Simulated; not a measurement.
# As2O6Ba6B2, r2SCAN: a self-consistent calculation at fixed positions

Program: an electronic-structure code (development build), plane waves with its own PAW datasets. The cell is strained, with displaced atoms. It was generated, and needn't be a real material.

## Input

Lengths are in Å, energies in eV and positions fractional. Keys for the starting density, mixing and convergence are left out.

```yaml
crystal:
  lattice:
    - [5.500482, 0.012013, -0.091925]
    - [-2.739838, 4.741622, 0.156157]
    - [-0.226255, 0.313178, 13.733429]
  atoms:
    - { symbol: As, position: [0.006849, 0.006601, 0.998029] }
    - { symbol: As, position: [0.006872, 0.002686, 0.499899] }
    - { symbol: O, position: [0.523953, 0.044946, 0.248855] }
    - { symbol: O, position: [0.471385, 0.522193, 0.752618] }
    - { symbol: O, position: [0.954663, 0.477222, 0.249954] }
    - { symbol: O, position: [0.477919, 0.955303, 0.750955] }
    - { symbol: O, position: [0.530062, 0.480909, 0.251166] }
    - { symbol: O, position: [0.041587, 0.518973, 0.748802] }
    - { symbol: Ba, position: [0.329975, 0.666295, 0.096948] }
    - { symbol: Ba, position: [0.66712, 0.338291, 0.599035] }
    - { symbol: Ba, position: [0.335483, 0.66472, 0.400331] }
    - { symbol: Ba, position: [0.664439, 0.333161, 0.900766] }
    - { symbol: B, position: [0.325815, 0.662178, 0.748242] }
    - { symbol: B, position: [0.665946, 0.333437, 0.251633] }
    - { symbol: Ba, position: [0.994998, 0.002439, 0.250447] }
    - { symbol: Ba, position: [0.000406, 0.007918, 0.748555] }
kpoints:
  mp_grid: { grid: [4, 4, 2], shift: [0.0, 0.0, 0.0] }
magnetization:
  spin_polarized: false
scf:
  occupations: { method: fermi_dirac, width: 0.0845 }
  lower_state_search: "off"
hamiltonian:
  pseudopotentials: { kind: paw }
  xc: r2scan
basis:
  ecutwfc: 500
```

## Result

- Free energy: -49265.2916 eV per cell, -3079.0807 eV per atom (its zero depends on the PAW datasets)
- Energy extrapolated to zero smearing: -49265.2916 eV per cell
- Valence electrons: 132
- k-points at the start of the run: 20
- Spin: not polarised

Electrons near each atom are the smooth valence density's integral over a sphere (radii in Å: As 1.40, O 0.95, Ba 1.40, B 1.15). The spheres may overlap, only waves up to 11 Å⁻¹ are summed, and the values aren't ionic charges.

| Atom | Electrons |
|---|---|
| As 1 | 14.09 |
| As 2 | 14.09 |
| O 3 | 5.90 |
| O 4 | 5.92 |
| O 5 | 5.90 |
| O 6 | 5.88 |
| O 7 | 5.92 |
| O 8 | 5.92 |
| Ba 9 | 7.35 |
| Ba 10 | 7.36 |
| Ba 11 | 7.36 |
| Ba 12 | 7.36 |
| B 13 | 5.48 |
| B 14 | 5.52 |
| Ba 15 | 7.41 |
| Ba 16 | 7.41 |

Long-wave Fourier components of the smooth valence density, as the integral over the cell of the density times exp(-iG·r), in electrons:

| h k l | d, Å | Re | Im |
|---|---|---|---|
| 0 0 1 | 13.717 | 0.01 | 0.25 |
| 0 0 2 | 6.858 | -17.3 | 0.54 |
| 1 0 0 | 4.769 | 12.9 | -0.81 |
| 1 -1 0 | 4.746 | 12.9 | 0.19 |
| 0 1 0 | 4.744 | 12.4 | -1.17 |
| 0 0 3 | 4.572 | 0.34 | 0.42 |
| 1 -1 -1 | 4.559 | -2.69 | 0.14 |
| 0 1 1 | 4.548 | 3.12 | -0.27 |
| 1 0 -1 | 4.512 | 1.71 | -0.34 |
| 1 0 1 | 4.496 | -2.02 | -0.02 |
| 0 1 -1 | 4.421 | -2.67 | -0.34 |
| 1 -1 1 | 4.415 | 1.91 | 0.50 |
| 1 -1 -2 | 4.001 | 23.1 | -1.53 |
| 0 1 2 | 3.989 | 22.8 | -0.09 |

This state isn't known to be the ground state.
